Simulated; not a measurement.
# PbMo, LDA with spin-orbit coupling: a self-consistent calculation at fixed positions

Program: an electronic-structure code (development build), plane waves with its own PAW datasets. The cell is a known structure type with other elements put in, then strained and with its atoms displaced. It was generated, and needn't be a real material.

## Input

Lengths are in Å, energies in eV and positions fractional. Keys for the starting density, mixing and convergence are left out.

```yaml
crystal:
  lattice:
    - [3.101578, 0.000609, -0.013583]
    - [0.000609, 3.252906, -0.059517]
    - [-0.018241, -0.079929, 4.123822]
  atoms:
    - { symbol: Pb, position: [0.004021, 0.987511, 0.010349] }
    - { symbol: Mo, position: [0.511809, 0.480948, 0.512701], spin: 2, spin_axis: [-0.00442, -0.01938, 0.9998] }
kpoints:
  mp_grid: { grid: [6, 6, 5], shift: [0.5, 0.0, 0.0] }
magnetization:
  noncollinear: true
  spin_orbit: true
scf:
  occupations: { method: fermi_dirac }
hamiltonian:
  pseudopotentials: { kind: paw_fr }
  xc: lda
basis:
  ecutwfc: 420
```

## Result

- Free energy: -16481.1225 eV per cell, -8240.5612 eV per atom (its zero depends on the PAW datasets)
- Energy extrapolated to zero smearing: -16481.0654 eV per cell
- Valence electrons: 28
- k-points at the start of the run: 180
- Spin: spinor wavefunctions
- Total spin moment of the cell: about (0.0, 0.0, 0.1) μB

Electrons near each atom are the smooth valence density's integral over a sphere (radii in Å: Pb 1.40, Mo 1.40). The spheres may overlap, only waves up to 11 Å⁻¹ are summed, and the values aren't ionic charges. The spin moments are the program's own, under a smooth weight round each atom that overlaps its neighbours', so an atom can show some of a neighbour's spin and they needn't add up to the total.

| Atom | Electrons | Spin moment (x, y, z), μB |
|---|---|---|
| Pb 1 | 12.25 | 0.00, 0.00, 0.00 |
| Mo 2 | 12.43 | 0.00, 0.00, 0.04 |

Long-wave Fourier components of the smooth valence density, as its integral over the cell times exp(-iG·r), in electrons:

| h k l | d, Å | Re | Im |
|---|---|---|---|
| 0 0 1 | 4.122 | -0.24 | 0.17 |
| 0 1 0 | 3.251 | -0.18 | -0.36 |
| 1 0 0 | 3.102 | -0.14 | 0.40 |
| 0 1 -1 | 2.601 | 12.7 | 2.20 |
| 0 1 1 | 2.507 | 12.2 | 0.33 |
| 1 0 -1 | 2.489 | 12.1 | 0.27 |
| 1 0 1 | 2.468 | 11.9 | -1.46 |
| 1 1 0 | 2.244 | 10.4 | 0.51 |
| 1 -1 0 | 2.244 | 10.3 | -1.55 |
| 0 0 2 | 2.061 | 8.97 | -1.31 |
| 1 1 -1 | 1.998 | -0.10 | -0.04 |
| 1 -1 1 | 1.987 | 0.00 | 0.46 |
| 1 -1 -1 | 1.955 | -0.07 | 0.32 |
| 1 1 1 | 1.945 | -0.09 | 0.09 |

This state isn't known to be the ground state.
